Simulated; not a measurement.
# ScO2Cu, a composed functional: a self-consistent calculation at fixed positions

Program: an electronic-structure code (development build), plane waves with its own PAW datasets. The cell is strained, with displaced atoms. It was generated, and needn't be a real material.

## Input

Lengths are in Å, energies in eV and positions fractional. Keys for the starting density, mixing and convergence are left out.

```yaml
crystal:
  lattice:
    - [1.621421, 2.812695, -0.004422]
    - [-1.628048, 2.816521, 0.002666]
    - [-1.638397, 0.938316, 5.766369]
  atoms:
    - { symbol: Sc, position: [0.530511, 0.9525, 0.517692] }
    - { symbol: O, position: [0.100975, 0.785805, 0.320449] }
    - { symbol: O, position: [0.904275, 0.210837, 0.688419] }
    - { symbol: Cu, position: [0.018708, 0.988799, 0.005219] }
kpoints:
  mp_grid: { grid: [6, 7, 3], shift: [0.0, 0.5, 0.5] }
magnetization:
  spin_polarized: false
scf:
  occupations: { method: cold, width: 0.1058 }
  lower_state_search: "off"
hamiltonian:
  pseudopotentials: { kind: paw }
  xc: { exchange: r2scan, correlation: pbe }
basis:
  ecutwfc: 500
```

## Result

- Free energy: -9913.4403 eV per cell, -2478.3601 eV per atom (its zero depends on the PAW datasets)
- Energy extrapolated to zero smearing: -9913.4403 eV per cell
- Valence electrons: 42
- k-points at the start of the run: 64
- Spin: not polarised

Electrons near each atom are the smooth valence density's integral over a sphere (radii in Å: Sc 1.40, O 0.95, Cu 1.40). The spheres may overlap, only waves up to 11 Å⁻¹ are summed, and the values aren't ionic charges.

| Atom | Electrons |
|---|---|
| Sc 1 | 9.81 |
| O 2 | 5.78 |
| O 3 | 5.83 |
| Cu 4 | 19.05 |

Long-wave Fourier components of the smooth valence density, as its integral over the cell times exp(-iG·r), in electrons:

| h k l | d, Å | Re | Im |
|---|---|---|---|
| 0 0 1 | 5.763 | 3.94 | 0.52 |
| 0 0 2 | 2.881 | 14.3 | -1.94 |
| 0 1 1 | 2.782 | 15.1 | -0.69 |
| 1 1 0 | 2.778 | 14.7 | -1.34 |
| 1 0 0 | 2.773 | 15.2 | -0.63 |
| 1 0 -1 | 2.677 | 21.0 | -1.61 |
| 1 1 1 | 2.676 | 21.8 | -1.20 |
| 0 1 0 | 2.676 | 21.0 | 2.63 |
| 0 1 2 | 2.364 | 11.3 | 0.76 |
| 1 1 -1 | 2.359 | 10.9 | 0.74 |
| 1 0 1 | 2.352 | 11.0 | -3.12 |
| 1 0 -2 | 2.186 | 0.91 | -1.06 |
| 1 1 2 | 2.182 | 0.77 | -0.41 |
| 0 1 -1 | 2.180 | 1.21 | -0.81 |

This state isn't known to be the ground state.
